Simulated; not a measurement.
# GeRbAg2Se4, PBE: a self-consistent calculation at fixed positions

Program: an electronic-structure code (development build), plane waves with its own PAW datasets. The cell is a known structure type with other elements put in, then strained and with its atoms displaced. It was generated, and needn't be a real material.

## Input

Lengths are in Å, energies in eV and positions fractional. Keys for the starting density, mixing and convergence are left out.

```yaml
crystal:
  lattice:
    - [-3.505369, 3.644165, 4.110995]
    - [3.564926, -3.618274, 4.139142]
    - [3.529927, 3.642138, -4.088209]
  atoms:
    - { symbol: Ge, position: [0.488035, 0.506611, 0.986628] }
    - { symbol: Rb, position: [0.00449, 0.004296, 0.00754] }
    - { symbol: Ag, position: [0.717653, 0.209914, 0.503936] }
    - { symbol: Ag, position: [0.280327, 0.779547, 0.485989] }
    - { symbol: Se, position: [0.849019, 0.85344, 0.38732] }
    - { symbol: Se, position: [0.476457, 0.479588, 0.62387] }
    - { symbol: Se, position: [0.145408, 0.534919, 0.996013] }
    - { symbol: Se, position: [0.527057, 0.145842, 0.992493] }
kpoints:
  mp_grid: { grid: [4, 4, 4], shift: [0.0, 0.5, 0.5] }
magnetization:
  spin_polarized: false
scf:
  occupations: { method: fermi_dirac }
  lower_state_search: "off"
hamiltonian:
  pseudopotentials: { kind: paw }
  xc: pbe
basis:
  ecutwfc: 420
```

## Result

- Free energy: -44622.8217 eV per cell, -5577.8527 eV per atom (its zero depends on the PAW datasets)
- Energy extrapolated to zero smearing: -44622.7688 eV per cell
- Valence electrons: 125
- k-points at the start of the run: 32
- Spin: not polarised

Electrons near each atom are the smooth valence density's integral over a sphere (radii in Å: Ge 1.40, Rb 1.40, Ag 1.40, Se 1.40). The spheres may overlap, only waves up to 11 Å⁻¹ are summed, and the values aren't ionic charges.

| Atom | Electrons |
|---|---|
| Ge 1 | 13.22 |
| Rb 2 | 7.47 |
| Ag 3 | 17.93 |
| Ag 4 | 17.95 |
| Se 5 | 15.01 |
| Se 6 | 15.08 |
| Se 7 | 15.08 |
| Se 8 | 14.97 |

Long-wave Fourier components of the smooth valence density, as its integral over the cell times exp(-iG·r), in electrons:

| h k l | d, Å | Re | Im |
|---|---|---|---|
| 1 0 0 | 5.478 | -22.7 | -0.54 |
| 0 1 -1 | 5.444 | -24.8 | 1.58 |
| 0 1 0 | 5.417 | -8.65 | 1.85 |
| 1 0 -1 | 5.341 | -7.60 | -0.40 |
| 0 0 1 | 5.100 | -6.66 | 1.37 |
| 1 -1 0 | 5.066 | -7.16 | 2.35 |
| 1 1 -1 | 4.125 | -32.0 | -0.36 |
| 1 -1 1 | 3.643 | 7.93 | 1.06 |
| 1 -1 -1 | 3.547 | 7.44 | -1.94 |
| 1 1 0 | 3.230 | 36.2 | 35.4 |
| 0 2 -1 | 3.208 | 33.6 | -36.8 |
| 2 0 -1 | 3.189 | 35.7 | -35.4 |
| 1 1 -2 | 3.184 | 35.5 | 35.0 |
| 1 0 1 | 3.036 | 4.06 | -26.4 |

This state isn't known to be the ground state.
